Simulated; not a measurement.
# MnNbF6, r2SCAN +U: a self-consistent calculation at fixed positions

Program: an electronic-structure code (development build), plane waves with its own PAW datasets. The cell is strained, with displaced atoms. It was generated, and needn't be a real material.

## Input

Lengths are in Å, energies in eV and positions fractional. Keys for the starting density, mixing and convergence are left out.

```yaml
crystal:
  lattice:
    - [5.335041, 0.029167, 0.081129]
    - [-2.642261, 4.660342, 0.016125]
    - [0.055471, -3.058269, 4.907273]
  atoms:
    - { symbol: Mn, position: [0.487849, 0.007408, 0.500548], spin: 4.5 }
    - { symbol: Nb, position: [0.997723, 0.984139, 0.994565], spin: -1.0 }
    - { symbol: F, position: [0.358189, 0.484802, 0.238803], spin: 0.0 }
    - { symbol: F, position: [0.773164, 0.111457, 0.240108], spin: 0.0 }
    - { symbol: F, position: [0.130556, 0.880885, 0.226844], spin: 0.0 }
    - { symbol: F, position: [0.627348, 0.51226, 0.753912], spin: 0.0 }
    - { symbol: F, position: [0.21598, 0.890331, 0.761066], spin: 0.0 }
    - { symbol: F, position: [0.866179, 0.099097, 0.757615], spin: 0.0 }
kpoints:
  mp_grid: { grid: [4, 5, 4], shift: [0.5, 0.0, 0.0] }
magnetization:
  spin_polarized: true
scf:
  occupations: { method: gaussian, width: 0.0949 }
hamiltonian:
  pseudopotentials: { kind: paw }
  xc: r2scan
  hubbard:
    projectors: all-electron-ortho-atomic
    sites:
      - { species: Mn, l: d, u: 4.83, j: 0.9 }
      - { species: Nb, l: d, u: 3.94, j: 0.92 }
basis:
  ecutwfc: 500
```

## Result

- Free energy: -13330.7224 eV per cell, -1666.3403 eV per atom (its zero depends on the PAW datasets)
- Energy extrapolated to zero smearing: -13330.7224 eV per cell
- Valence electrons: 70
- k-points at the start of the run: 40
- Spin: collinear
- Total spin moment of the cell: about 4.0 μB

Electrons near each atom are the smooth valence density's integral over a sphere (radii in Å: Mn 1.40, Nb 1.40, F 0.96). The spheres may overlap, only waves up to 11 Å⁻¹ are summed, and the values aren't ionic charges. The spin moments are the program's own, from other spheres that don't overlap.

| Atom | Electrons | Spin moment, μB |
|---|---|---|
| Mn 1 | 13.82 | 4.29 |
| Nb 2 | 11.92 | -0.40 |
| F 3 | 6.74 | 0.00 |
| F 4 | 6.79 | 0.02 |
| F 5 | 6.81 | -0.01 |
| F 6 | 6.77 | 0.00 |
| F 7 | 6.84 | 0.02 |
| F 8 | 6.77 | -0.01 |

Long-wave Fourier components of the smooth valence density, as the integral over the cell of the density times exp(-iG·r), in electrons:

| h k l | d, Å | Re | Im |
|---|---|---|---|
| 0 0 1 | 4.942 | -0.30 | 0.40 |
| 1 0 0 | 4.488 | -0.74 | -0.97 |
| 0 1 -1 | 4.428 | -1.06 | 0.95 |
| 1 -1 0 | 4.386 | 0.59 | -2.10 |
| 0 1 0 | 3.997 | 26.5 | 0.68 |
| 1 -1 1 | 3.941 | 26.6 | 1.92 |
| 1 0 -1 | 3.876 | 26.5 | 0.09 |
| 1 0 1 | 2.954 | 11.6 | 0.37 |
| 0 1 -2 | 2.871 | 10.4 | -0.26 |
| 1 -1 -1 | 2.870 | 10.2 | -1.12 |
| 1 1 -1 | 2.703 | 3.93 | 0.40 |
| 1 -2 1 | 2.678 | 2.56 | 1.11 |
| 2 -1 0 | 2.667 | -1.30 | 1.10 |
| 0 1 1 | 2.531 | -4.09 | 1.98 |

This state isn't known to be the ground state.
